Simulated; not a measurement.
# TlCl, a composed functional: a self-consistent calculation at fixed positions

Program: an electronic-structure code (development build), plane waves with its own PAW datasets. The cell is a known structure type with other elements put in, at an estimated volume. It was generated, and needn't be a real material.

## Input

Lengths are in Å, energies in eV and positions fractional. Keys for the starting density, mixing and convergence are left out.

```yaml
crystal:
  lattice:
    - [3.905346, 0.0, 0.0]
    - [0.0, 3.905346, 0.0]
    - [0.0, 0.0, 3.905346]
  atoms:
    - { symbol: Tl, position: [0.0, 0.0, 0.0] }
    - { symbol: Cl, position: [0.5, 0.5, 0.5] }
kpoints:
  mp_grid: { grid: [5, 5, 5], shift: [0.5, 0.5, 0.5] }
magnetization:
  spin_polarized: false
scf:
  occupations: { method: gaussian, width: 0.1779 }
  lower_state_search: "off"
hamiltonian:
  pseudopotentials: { kind: paw }
  xc:
    exchange: { pbe: { weight: 1.0, kappa: 0.955, mu: 0.1671 } }
    correlation: pbesol
basis:
  ecutwfc: 420
```

## Result

- Free energy: -12448.2337 eV per cell, -6224.1168 eV per atom (its zero depends on the PAW datasets)
- Energy extrapolated to zero smearing: -12448.2337 eV per cell
- Valence electrons: 20
- k-points at the start of the run: 10
- Spin: not polarised

Electrons near each atom are the smooth valence density's integral over a sphere (radii in Å: Tl 1.40, Cl 1.28). The spheres may overlap, only waves up to 11 Å⁻¹ are summed, and the values aren't ionic charges.

| Atom | Electrons |
|---|---|
| Tl 1 | 11.10 |
| Cl 2 | 6.14 |

Long-wave Fourier components of the smooth valence density, as its integral over the cell times exp(-iG·r), in electrons:

| h k l | d, Å | Re | Im |
|---|---|---|---|
| 0 0 1 | 3.905 | 3.89 | 0.00 |
| 0 1 0 | 3.905 | 3.89 | 0.00 |
| 1 0 0 | 3.905 | 3.89 | 0.00 |
| 0 1 1 | 2.761 | 9.40 | 0.00 |
| 0 1 -1 | 2.761 | 9.40 | 0.00 |
| 1 0 1 | 2.761 | 9.40 | 0.00 |
| 1 0 -1 | 2.761 | 9.40 | 0.00 |
| 1 1 0 | 2.761 | 9.40 | 0.00 |
| 1 -1 0 | 2.761 | 9.40 | 0.00 |
| 1 1 1 | 2.255 | 2.84 | 0.00 |
| 1 1 -1 | 2.255 | 2.84 | 0.00 |
| 1 -1 1 | 2.255 | 2.84 | 0.00 |
| 1 -1 -1 | 2.255 | 2.84 | 0.00 |
| 0 0 2 | 1.953 | 4.90 | 0.00 |

This state isn't known to be the ground state.
